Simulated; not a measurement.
# ZrNi3B2, r2SCAN: a self-consistent calculation at fixed positions

Program: an electronic-structure code (development build), plane waves with its own PAW datasets. The cell is a known structure type with other elements put in, then strained and with its atoms displaced. It was generated, and needn't be a real material.

## Input

Lengths are in Å, energies in eV and positions fractional. Keys for the starting density, mixing and convergence are left out.

```yaml
crystal:
  lattice:
    - [2.463944, 4.178788, 0.117245]
    - [-2.432176, 4.160447, -0.074473]
    - [0.119967, 0.015453, 2.97977]
  atoms:
    - { symbol: Zr, position: [0.00039, 0.989426, 0.993987] }
    - { symbol: Ni, position: [0.49955, 0.493383, 0.505481] }
    - { symbol: Ni, position: [0.47572, 0.990009, 0.49314] }
    - { symbol: Ni, position: [0.996524, 0.499075, 0.49155] }
    - { symbol: B, position: [0.326399, 0.340945, 0.006549] }
    - { symbol: B, position: [0.652917, 0.660518, 0.010158] }
kpoints:
  mp_grid: { grid: [4, 4, 6], shift: [0.0, 0.0, 0.0] }
magnetization:
  spin_polarized: false
scf:
  occupations: { method: fermi_dirac }
  lower_state_search: "off"
hamiltonian:
  pseudopotentials: { kind: paw }
  xc: r2scan
basis:
  ecutwfc: 500
```

## Result

- Free energy: -22046.5164 eV per cell, -3674.4194 eV per atom (its zero depends on the PAW datasets)
- Energy extrapolated to zero smearing: -22046.4434 eV per cell
- Valence electrons: 72
- k-points at the start of the run: 52
- Spin: not polarised

Electrons near each atom are the smooth valence density's integral over a sphere (radii in Å: Zr 1.40, Ni 1.38, B 1.15). The spheres may overlap, only waves up to 11 Å⁻¹ are summed, and the values aren't ionic charges.

| Atom | Electrons |
|---|---|
| Zr 1 | 10.10 |
| Ni 2 | 18.70 |
| Ni 3 | 18.57 |
| Ni 4 | 18.56 |
| B 5 | 3.16 |
| B 6 | 3.21 |

Long-wave Fourier components of the smooth valence density, as its integral over the cell times exp(-iG·r), in electrons:

| h k l | d, Å | Re | Im |
|---|---|---|---|
| 1 0 0 | 4.227 | -9.27 | -2.23 |
| 0 1 0 | 4.202 | -9.56 | 0.80 |
| 1 1 0 | 4.169 | -8.81 | -2.64 |
| 0 0 1 | 2.973 | -32.2 | -0.79 |
| 1 0 1 | 2.521 | 15.8 | 1.24 |
| 0 1 -1 | 2.502 | 15.8 | 0.19 |
| 1 -1 0 | 2.442 | -5.86 | -1.93 |
| 1 1 1 | 2.432 | 15.2 | 4.42 |
| 2 1 0 | 2.423 | -6.71 | 3.68 |
| 1 1 -1 | 2.409 | 15.4 | 0.81 |
| 1 2 0 | 2.409 | -5.47 | -3.30 |
| 0 1 1 | 2.358 | 15.1 | 0.02 |
| 1 0 -1 | 2.352 | 15.0 | 1.84 |
| 2 0 0 | 2.114 | 35.2 | 3.70 |

This state isn't known to be the ground state.
